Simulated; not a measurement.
# NiHgCl6Cs2, a composed functional: a self-consistent calculation at fixed positions

Program: an electronic-structure code (development build), plane waves with its own PAW datasets. The cell is a known structure type with other elements put in, at an estimated volume. It was generated, and needn't be a real material.

## Input

Lengths are in Å, energies in eV and positions fractional. Keys for the starting density, mixing and convergence are left out.

```yaml
crystal:
  lattice:
    - [0.0, 7.334212, 0.0]
    - [7.334212, 0.0, 0.0]
    - [3.667106, 3.667106, -5.365462]
  atoms:
    - { symbol: Ni, position: [0.0, 0.0, 0.0] }
    - { symbol: Hg, position: [0.5, 0.5, 0.0] }
    - { symbol: Cl, position: [0.288, 0.288, 0.424] }
    - { symbol: Cl, position: [0.712, 0.712, 0.576] }
    - { symbol: Cs, position: [0.75, 0.25, 0.5] }
    - { symbol: Cs, position: [0.25, 0.75, 0.5] }
    - { symbol: Cl, position: [0.218, 0.218, 0.0] }
    - { symbol: Cl, position: [0.218, 0.782, 0.0] }
    - { symbol: Cl, position: [0.782, 0.782, 0.0] }
    - { symbol: Cl, position: [0.782, 0.218, 0.0] }
kpoints:
  mp_grid: { grid: [2, 2, 2], shift: [0, 0, 0] }
magnetization:
  spin_polarized: false
scf:
  occupations: { method: fermi_dirac }
hamiltonian:
  pseudopotentials: { kind: paw }
  xc:
    exchange: pbe
    correlation: pbe
    exx: { coeff: 0.404, omega: 0.318 }
basis:
  ecutwfc: 420
```

## Result

The hybrid ran on the mesh above. Its free energy and density were then corrected to a 3×3×4 mesh, by adding the change that a PBE run showed between the two meshes.

- Free energy: -37509.6004 eV per cell, -3750.9600 eV per atom (its zero depends on the PAW datasets)
- Valence electrons: 98
- k-points at the start of the run: 4
- Spin: not polarised

Electrons near each atom are the smooth valence density's integral over a sphere (radii in Å: Ni 1.38, Hg 1.40, Cl 1.28, Cs 1.40). The spheres may overlap, only waves up to 11 Å⁻¹ are summed, and the values aren't ionic charges.

| Atom | Electrons |
|---|---|
| Ni 1 | 17.51 |
| Hg 2 | 18.64 |
| Cl 3 | 6.30 |
| Cl 4 | 6.30 |
| Cs 5 | 6.67 |
| Cs 6 | 6.67 |
| Cl 7 | 6.27 |
| Cl 8 | 6.27 |
| Cl 9 | 6.27 |
| Cl 10 | 6.27 |

Long-wave Fourier components of the smooth valence density, as its integral over the cell times exp(-iG·r), in electrons:

| h k l | d, Å | Re | Im |
|---|---|---|---|
| 0 1 0 | 6.055 | 1.05 | 0.00 |
| 0 1 1 | 6.055 | 1.05 | 0.00 |
| 1 0 0 | 6.055 | 1.05 | 0.00 |
| 1 0 1 | 6.055 | 1.05 | 0.00 |
| 0 0 1 | 5.365 | 33.6 | 0.00 |
| 1 1 1 | 5.186 | 32.9 | 0.00 |
| 1 -1 0 | 5.186 | 32.9 | 0.00 |
| 1 1 0 | 3.729 | 30.3 | 0.00 |
| 1 1 2 | 3.729 | 30.3 | 0.00 |
| 1 -1 1 | 3.729 | 30.3 | 0.00 |
| 1 -1 -1 | 3.729 | 30.3 | 0.00 |
| 0 2 1 | 3.667 | 29.6 | 0.00 |
| 2 0 1 | 3.667 | 29.6 | 0.00 |
| 0 1 2 | 3.215 | 9.02 | 0.00 |

This state isn't known to be the ground state.
